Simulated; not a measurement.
# NBiCa3, PBE: a self-consistent calculation at fixed positions

Program: an electronic-structure code (development build), plane waves with its own PAW datasets. The cell is strained, with displaced atoms. It was generated, and needn't be a real material.

## Input

Lengths are in Å, energies in eV and positions fractional. Keys for the starting density, mixing and convergence are left out.

```yaml
crystal:
  lattice:
    - [5.113735, 0.015476, -0.041175]
    - [0.015476, 4.963035, 0.05964]
    - [-0.041175, 0.05964, 5.075486]
  atoms:
    - { symbol: "N", position: [0.485648, 0.459511, 0.491251] }
    - { symbol: Bi, position: [0.039922, 0.994748, 0.953556] }
    - { symbol: Ca, position: [0.008054, 0.520708, 0.515406] }
    - { symbol: Ca, position: [0.529926, 0.980604, 0.52703] }
    - { symbol: Ca, position: [0.504347, 0.492774, 0.993117] }
kpoints:
  mp_grid: { grid: [4, 4, 4], shift: [0.0, 0.5, 0.0] }
magnetization:
  spin_polarized: false
scf:
  occupations: { method: fermi_dirac }
  lower_state_search: "off"
hamiltonian:
  pseudopotentials: { kind: paw }
  xc: pbe
basis:
  ecutwfc: 420
```

## Result

- Free energy: -18235.7467 eV per cell, -3647.1493 eV per atom (its zero depends on the PAW datasets)
- Energy extrapolated to zero smearing: -18235.7461 eV per cell
- Valence electrons: 50
- k-points at the start of the run: 32
- Spin: not polarised

Electrons near each atom are the smooth valence density's integral over a sphere (radii in Å: N 1.02, Bi 1.40, Ca 1.40). The spheres may overlap, only waves up to 11 Å⁻¹ are summed, and the values aren't ionic charges.

| Atom | Electrons |
|---|---|
| N 1 | 4.66 |
| Bi 2 | 12.96 |
| Ca 3 | 8.46 |
| Ca 4 | 8.49 |
| Ca 5 | 8.45 |

Long-wave Fourier components of the smooth valence density, as its integral over the cell times exp(-iG·r), in electrons:

| h k l | d, Å | Re | Im |
|---|---|---|---|
| 1 0 0 | 5.113 | -0.79 | -2.12 |
| 0 0 1 | 5.074 | -0.96 | 5.58 |
| 0 1 0 | 4.962 | -0.46 | 0.80 |
| 1 0 -1 | 3.631 | 5.90 | -4.76 |
| 0 1 1 | 3.591 | 6.31 | 2.58 |
| 1 0 1 | 3.573 | 6.74 | -0.42 |
| 1 1 0 | 3.572 | 6.78 | 1.04 |
| 1 -1 0 | 3.550 | 6.94 | -2.31 |
| 0 1 -1 | 3.506 | 6.86 | -3.61 |
| 1 -1 -1 | 2.948 | 19.5 | -3.88 |
| 1 1 1 | 2.929 | 20.6 | -3.23 |
| 1 1 -1 | 2.913 | 19.8 | -4.72 |
| 1 -1 1 | 2.870 | 19.8 | -2.33 |
| 2 0 0 | 2.557 | 22.7 | -5.08 |

This state isn't known to be the ground state.
